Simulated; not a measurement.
# In4As4Ca2, RPBE: a self-consistent calculation at fixed positions

Program: an electronic-structure code (development build), plane waves with its own PAW datasets. The cell matches entry 7707644 of the Crystallography Open Database, at 1.047 times its volume per atom.

## Input

Lengths are in Å, energies in eV and positions fractional. Keys for the starting density, mixing and convergence are left out.

```yaml
crystal:
  lattice:
    - [4.21160645, 0.0, 0.0]
    - [-2.10580322, 3.64736164, 0.0]
    - [0.0, 0.0, 17.99694707]
  atoms:
    - { symbol: In, position: [0.33333, 0.66667, 0.17198] }
    - { symbol: In, position: [0.66667, 0.33333, 0.67198] }
    - { symbol: In, position: [0.33333, 0.66667, 0.32802] }
    - { symbol: In, position: [0.66667, 0.33333, 0.82802] }
    - { symbol: As, position: [0.33333, 0.66667, 0.60362] }
    - { symbol: As, position: [0.66667, 0.33333, 0.10362] }
    - { symbol: As, position: [0.33333, 0.66667, 0.89638] }
    - { symbol: As, position: [0.66667, 0.33333, 0.39638] }
    - { symbol: Ca, position: [0.0, 0.0, 0.0] }
    - { symbol: Ca, position: [0.0, 0.0, 0.5] }
kpoints:
  mp_grid: { grid: [5, 5, 1], shift: [0.0, 0.0, 0.0] }
magnetization:
  spin_polarized: false
scf:
  occupations: { method: fermi_dirac }
  lower_state_search: "off"
hamiltonian:
  pseudopotentials: { kind: paw }
  xc: rpbe
basis:
  ecutwfc: 420
```

## Result

- Free energy: -45521.2571 eV per cell, -4552.1257 eV per atom (its zero depends on the PAW datasets)
- Energy extrapolated to zero smearing: -45521.2505 eV per cell
- Valence electrons: 132
- k-points at the start of the run: 5
- Spin: not polarised

Electrons near each atom are the smooth valence density's integral over a sphere (radii in Å: In 1.40, As 1.40, Ca 1.40). The spheres may overlap, only waves up to 11 Å⁻¹ are summed, and the values aren't ionic charges.

| Atom | Electrons |
|---|---|
| In 1 | 11.45 |
| In 2 | 11.45 |
| In 3 | 11.45 |
| In 4 | 11.45 |
| As 5 | 14.15 |
| As 6 | 14.15 |
| As 7 | 14.15 |
| As 8 | 14.15 |
| Ca 9 | 8.40 |
| Ca 10 | 8.40 |

Long-wave Fourier components of the smooth valence density, as its integral over the cell times exp(-iG·r), in electrons:

| h k l | d, Å | Re | Im |
|---|---|---|---|
| 0 0 2 | 8.998 | 6.54 | 0.00 |
| 0 0 4 | 4.499 | -42.9 | 0.00 |
| 0 1 0 | 3.647 | -27.5 | 0.00 |
| 1 0 0 | 3.647 | -27.5 | 0.00 |
| 1 -1 0 | 3.647 | -27.5 | 0.00 |
| 0 1 1 | 3.575 | 2.86 | 0.00 |
| 0 1 -1 | 3.575 | -2.86 | 0.00 |
| 1 0 1 | 3.575 | -2.86 | 0.00 |
| 1 0 -1 | 3.575 | 2.86 | 0.00 |
| 1 -1 1 | 3.575 | 2.86 | 0.00 |
| 1 -1 -1 | 3.575 | -2.86 | 0.00 |
| 0 1 2 | 3.380 | 15.8 | 0.00 |
| 0 1 -2 | 3.380 | 15.8 | 0.00 |
| 1 0 2 | 3.380 | 15.8 | 0.00 |

This state isn't known to be the ground state.
